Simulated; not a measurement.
# Be4, r2SCAN: a self-consistent calculation at fixed positions

Program: an electronic-structure code (development build), plane waves with its own PAW datasets. The cell is strained, with displaced atoms. It was generated, and needn't be a real material.

## Input

Lengths are in Å, energies in eV and positions fractional. Keys for the starting density, mixing and convergence are left out.

```yaml
crystal:
  lattice:
    - [3.362492, 1.946515, -0.003391]
    - [-1.122737, 1.949816, 0.025176]
    - [1.097495, 1.980799, 3.564536]
  atoms:
    - { symbol: Be, position: [0.070867, 0.37591, 0.242258] }
    - { symbol: Be, position: [0.536203, 0.925742, 0.238938] }
    - { symbol: Be, position: [0.477444, 0.094512, 0.723004] }
    - { symbol: Be, position: [0.967086, 0.622727, 0.713993] }
kpoints:
  mp_grid: { grid: [5, 8, 5], shift: [0.0, 0.5, 0.5] }
magnetization:
  spin_polarized: false
scf:
  occupations: { method: gaussian, width: 0.2258 }
  lower_state_search: "off"
hamiltonian:
  pseudopotentials: { kind: paw }
  xc: r2scan
basis:
  ecutwfc: 500
```

## Result

- Free energy: -373.1093 eV per cell, -93.2773 eV per atom (its zero depends on the PAW datasets)
- Energy extrapolated to zero smearing: -373.1056 eV per cell
- Valence electrons: 8
- k-points at the start of the run: 100
- Spin: not polarised

Electrons near each atom are the smooth valence density's integral over a sphere (radii in Å: Be 1.31). The spheres may overlap, only waves up to 11 Å⁻¹ are summed, and the values aren't ionic charges.

| Atom | Electrons |
|---|---|
| Be 1 | 2.49 |
| Be 2 | 2.46 |
| Be 3 | 2.44 |
| Be 4 | 2.47 |

Long-wave Fourier components of the smooth valence density, as its integral over the cell times exp(-iG·r), in electrons:

| h k l | d, Å | Re | Im |
|---|---|---|---|
| 0 0 1 | 3.553 | -0.28 | -0.04 |
| 1 0 0 | 3.412 | -0.07 | -0.13 |
| 1 0 1 | 3.406 | -0.32 | 0.02 |
| 0 1 1 | 2.159 | -0.05 | -0.03 |
| 0 1 0 | 2.131 | 0.06 | -0.01 |
| 1 0 -1 | 2.024 | 0.03 | -0.01 |
| 1 0 2 | 2.021 | 0.03 | 0.02 |
| 1 1 1 | 1.949 | -0.09 | 0.00 |
| 1 -1 0 | 1.945 | -0.13 | 0.00 |
| 2 0 1 | 1.943 | -0.13 | 0.01 |
| 0 0 2 | 1.776 | 0.17 | 0.05 |
| 1 1 2 | 1.722 | -0.22 | -0.03 |
| 1 -1 -1 | 1.721 | 0.20 | -0.03 |
| 2 0 0 | 1.706 | -0.20 | 0.03 |

This state isn't known to be the ground state.
